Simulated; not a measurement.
# NiBa7F16, r2SCAN +U: a self-consistent calculation at fixed positions

Program: an electronic-structure code (development build), plane waves with its own PAW datasets. The cell is a crystal's, with a point defect. It was generated, and needn't be a real material.

## Input

Lengths are in Å, energies in eV and positions fractional. Keys for the starting density, mixing and convergence are left out.

```yaml
crystal:
  lattice:
    - [0.0, 6.17194634, 6.17194634]
    - [6.17194634, 0.0, 6.17194634]
    - [6.17194634, 6.17194634, 0.0]
  atoms:
    - { symbol: Ni, position: [0.0, 0.0, 0.0], spin: 2.0 }
    - { symbol: Ba, position: [0.0, 0.0, 0.5] }
    - { symbol: Ba, position: [0.0, 0.5, 0.0] }
    - { symbol: Ba, position: [0.0, 0.5, 0.5] }
    - { symbol: Ba, position: [0.5, 0.0, 0.0] }
    - { symbol: Ba, position: [0.5, 0.0, 0.5] }
    - { symbol: Ba, position: [0.5, 0.5, 0.0] }
    - { symbol: Ba, position: [0.5, 0.5, 0.5] }
    - { symbol: F, position: [0.124897758, 0.124897758, 0.124897758] }
    - { symbol: F, position: [0.124897758, 0.124897758, 0.625306726] }
    - { symbol: F, position: [0.124897758, 0.625306726, 0.124897758] }
    - { symbol: F, position: [0.125, 0.625, 0.625] }
    - { symbol: F, position: [0.625306726, 0.124897758, 0.124897758] }
    - { symbol: F, position: [0.625, 0.125, 0.625] }
    - { symbol: F, position: [0.625, 0.625, 0.125] }
    - { symbol: F, position: [0.625, 0.625, 0.625] }
    - { symbol: F, position: [0.375, 0.375, 0.375] }
    - { symbol: F, position: [0.375, 0.375, 0.875] }
    - { symbol: F, position: [0.375, 0.875, 0.375] }
    - { symbol: F, position: [0.374693274, 0.875102242, 0.875102242] }
    - { symbol: F, position: [0.875, 0.375, 0.375] }
    - { symbol: F, position: [0.875102242, 0.374693274, 0.875102242] }
    - { symbol: F, position: [0.875102242, 0.875102242, 0.374693274] }
    - { symbol: F, position: [0.875102242, 0.875102242, 0.875102242] }
kpoints:
  mp_grid: { grid: [3, 3, 3], shift: [0.0, 0.0, 0.0] }
magnetization:
  spin_polarized: true
scf:
  occupations: { method: fermi_dirac }
hamiltonian:
  pseudopotentials: { kind: paw }
  xc: r2scan
  hubbard:
    projectors: all-electron-ortho-atomic
    sites: [{ species: Ni, l: d, u_eff: 4.86 }]
basis:
  ecutwfc: 500
```

## Result

- Free energy: -60596.4109 eV per cell, -2524.8505 eV per atom (its zero depends on the PAW datasets)
- Energy extrapolated to zero smearing: -60596.4109 eV per cell
- Valence electrons: 200
- k-points at the start of the run: 14 (the crystal's symmetry wasn't imposed)
- Spin: collinear
- Total spin moment of the cell: about 2.1 μB

Electrons near each atom are the smooth valence density's integral over a sphere (radii in Å: Ni 1.38, Ba 1.40, F 0.96). The spheres may overlap, only waves up to 11 Å⁻¹ are summed, and the values aren't ionic charges. The spin moments are the program's own, from other spheres that don't overlap.

| Atom | Electrons | Spin moment, μB |
|---|---|---|
| Ni 1 | 16.11 | 1.93 |
| Ba 2 | 7.36 | 0.00 |
| Ba 3 | 7.36 | 0.00 |
| Ba 4 | 7.36 | 0.00 |
| Ba 5 | 7.36 | 0.00 |
| Ba 6 | 7.36 | 0.00 |
| Ba 7 | 7.36 | 0.00 |
| Ba 8 | 7.34 | 0.00 |
| F 9 | 6.70 | 0.01 |
| F 10 | 6.70 | 0.01 |
| F 11 | 6.71 | 0.00 |
| F 12 | 6.73 | 0.00 |
| F 13 | 6.70 | 0.01 |
| F 14 | 6.73 | 0.00 |
| F 15 | 6.73 | 0.00 |
| F 16 | 6.73 | 0.00 |
| F 17 | 6.73 | 0.00 |
| F 18 | 6.73 | 0.00 |
| F 19 | 6.73 | 0.00 |
| F 20 | 6.70 | 0.01 |
| F 21 | 6.73 | 0.00 |
| F 22 | 6.71 | 0.00 |
| F 23 | 6.70 | 0.01 |
| F 24 | 6.70 | 0.01 |

Eigenvalues of the Hubbard occupation matrices (spin up; spin down):

- Ni 1 3d: 1.00 1.00 1.00 1.00 1.00; 0.03 0.03 1.00 1.00 1.00

Long-wave Fourier components of the smooth valence density, as its integral over the cell times exp(-iG·r), in electrons:

| h k l | d, Å | Re | Im |
|---|---|---|---|
| 1 1 1 | 7.127 | 8.70 | 0.00 |
| 0 0 1 | 7.127 | 8.70 | 0.00 |
| 0 1 0 | 7.127 | 8.69 | 0.00 |
| 1 0 0 | 7.127 | 8.70 | 0.00 |
| 0 1 1 | 6.172 | 8.94 | 0.00 |
| 1 0 1 | 6.172 | 8.94 | 0.00 |
| 1 1 0 | 6.172 | 8.94 | 0.00 |
| 0 1 -1 | 4.364 | 9.24 | 0.00 |
| 1 0 -1 | 4.364 | 9.26 | 0.00 |
| 1 1 2 | 4.364 | 9.26 | 0.00 |
| 1 2 1 | 4.364 | 9.24 | 0.00 |
| 1 -1 0 | 4.364 | 9.24 | 0.00 |
| 2 1 1 | 4.364 | 9.26 | 0.00 |
| 0 1 2 | 3.722 | 9.56 | 0.00 |

This state isn't known to be the ground state.
